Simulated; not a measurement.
# K4Zr2N, PBE: a self-consistent calculation at fixed positions

Program: an electronic-structure code (development build), plane waves with its own PAW datasets. The cell is a crystal's, with a point defect. It was generated, and needn't be a real material.

## Input

Lengths are in Å, energies in eV and positions fractional. Keys for the starting density, mixing and convergence are left out.

```yaml
crystal:
  lattice:
    - [3.363217, 5.690165, -0.033102]
    - [3.425409, -5.726107, -0.068814]
    - [0.107475, -0.021765, -7.412873]
  atoms:
    - { symbol: K, position: [0.643934, 0.318175, 0.776197] }
    - { symbol: K, position: [0.350806, 0.653999, 0.229096] }
    - { symbol: Zr, position: [0.298204, 0.661359, 0.757817] }
    - { symbol: Zr, position: [0.657051, 0.304839, 0.251863] }
    - { symbol: K, position: [0.972072, 0.97761, 0.987768] }
    - { symbol: K, position: [0.006102, 0.984417, 0.504045] }
    - { symbol: "N", position: [0.351427, 0.950281, 0.014856] }
kpoints:
  mp_grid: { grid: [3, 3, 3], shift: [0.0, 0.0, 0.0] }
magnetization:
  spin_polarized: false
scf:
  occupations: { method: fermi_dirac }
  lower_state_search: "off"
hamiltonian:
  pseudopotentials: { kind: paw }
  xc: pbe
total_charge: 1
basis:
  ecutwfc: 420
```

## Result

- Free energy: -14898.5646 eV per cell, -2128.3664 eV per atom (its zero depends on the PAW datasets)
- Energy extrapolated to zero smearing: -14898.3066 eV per cell
- Valence electrons: 64
- k-points at the start of the run: 14
- Spin: not polarised

Electrons near each atom are the smooth valence density's integral over a sphere (radii in Å: K 1.40, Zr 1.40, N 1.02). The spheres may overlap, only waves up to 11 Å⁻¹ are summed, and the values aren't ionic charges.

| Atom | Electrons |
|---|---|
| K 1 | 7.84 |
| K 2 | 7.88 |
| Zr 3 | 9.64 |
| Zr 4 | 9.64 |
| K 5 | 7.83 |
| K 6 | 7.80 |
| N 7 | 4.40 |

Long-wave Fourier components of the smooth valence density, as its integral over the cell times exp(-iG·r), in electrons:

| h k l | d, Å | Re | Im |
|---|---|---|---|
| 0 0 1 | 7.410 | 7.58 | 0.30 |
| 0 1 0 | 5.861 | 3.59 | 1.70 |
| 1 0 0 | 5.806 | -5.28 | -4.10 |
| 1 -1 0 | 5.708 | -6.94 | -3.48 |
| 0 1 1 | 4.662 | -0.51 | 1.57 |
| 1 0 1 | 4.621 | 0.02 | 0.40 |
| 1 -1 -1 | 4.535 | -3.49 | -0.88 |
| 0 1 -1 | 4.535 | 6.44 | 2.08 |
| 1 0 -1 | 4.522 | -7.84 | -5.36 |
| 1 -1 1 | 4.509 | -5.50 | -1.48 |
| 0 0 2 | 3.705 | -9.64 | 1.15 |
| 1 1 0 | 3.393 | 33.5 | 2.80 |
| 1 -2 0 | 3.334 | 30.6 | -5.62 |
| 2 -1 0 | 3.304 | 33.5 | 5.56 |

This state isn't known to be the ground state.
